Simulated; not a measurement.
# KB5Ga, PBE: a self-consistent calculation at fixed positions

Program: an electronic-structure code (development build), plane waves with its own PAW datasets. The cell is a crystal's, with a point defect. It was generated, and needn't be a real material.

## Input

Lengths are in Å, energies in eV and positions fractional. Keys for the starting density, mixing and convergence are left out.

```yaml
crystal:
  lattice:
    - [4.544702, 0.030534, 0.018487]
    - [0.030534, 4.571133, -0.011799]
    - [0.018487, -0.011799, 4.441029]
  atoms:
    - { symbol: K, position: [0.020291, 0.981427, 0.001106] }
    - { symbol: B, position: [0.17689, 0.491078, 0.49791] }
    - { symbol: B, position: [0.455009, 0.237871, 0.54281] }
    - { symbol: B, position: [0.762249, 0.474557, 0.501252] }
    - { symbol: B, position: [0.483006, 0.811891, 0.463245] }
    - { symbol: B, position: [0.521304, 0.495399, 0.239407] }
    - { symbol: Ga, position: [0.469611, 0.524753, 0.823471] }
kpoints:
  mp_grid: { grid: [4, 4, 4], shift: [0.0, 0.0, 0.0] }
magnetization:
  spin_polarized: false
scf:
  occupations: { method: fermi_dirac }
  lower_state_search: "off"
hamiltonian:
  pseudopotentials: { kind: paw }
  xc: pbe
basis:
  ecutwfc: 420
```

## Result

- Free energy: -6096.5390 eV per cell, -870.9341 eV per atom (its zero depends on the PAW datasets)
- Energy extrapolated to zero smearing: -6096.5061 eV per cell
- Valence electrons: 37
- k-points at the start of the run: 36
- Spin: not polarised

Electrons near each atom are the smooth valence density's integral over a sphere (radii in Å: K 1.40, B 1.15, Ga 1.40). The spheres may overlap, only waves up to 11 Å⁻¹ are summed, and the values aren't ionic charges.

| Atom | Electrons |
|---|---|
| K 1 | 7.87 |
| B 2 | 3.06 |
| B 3 | 3.41 |
| B 4 | 3.29 |
| B 5 | 2.87 |
| B 6 | 3.50 |
| Ga 7 | 13.38 |

Long-wave Fourier components of the smooth valence density, as its integral over the cell times exp(-iG·r), in electrons:

| h k l | d, Å | Re | Im |
|---|---|---|---|
| 0 1 0 | 4.571 | -9.59 | 1.75 |
| 1 0 0 | 4.544 | -9.24 | -3.23 |
| 0 0 1 | 4.441 | 3.15 | 7.56 |
| 1 1 0 | 3.244 | 14.8 | -0.14 |
| 1 -1 0 | 3.201 | 14.2 | 1.32 |
| 0 1 -1 | 3.194 | 4.02 | 8.63 |
| 1 0 1 | 3.189 | 4.98 | -7.85 |
| 0 1 1 | 3.177 | 2.76 | -5.13 |
| 1 0 -1 | 3.163 | 1.21 | 5.78 |
| 1 1 1 | 2.623 | 8.40 | 6.56 |
| 1 1 -1 | 2.617 | 10.3 | -6.12 |
| 1 -1 1 | 2.609 | 6.55 | 6.53 |
| 1 -1 -1 | 2.585 | 10.9 | -5.64 |
| 0 2 0 | 2.285 | 11.9 | -0.66 |

This state isn't known to be the ground state.
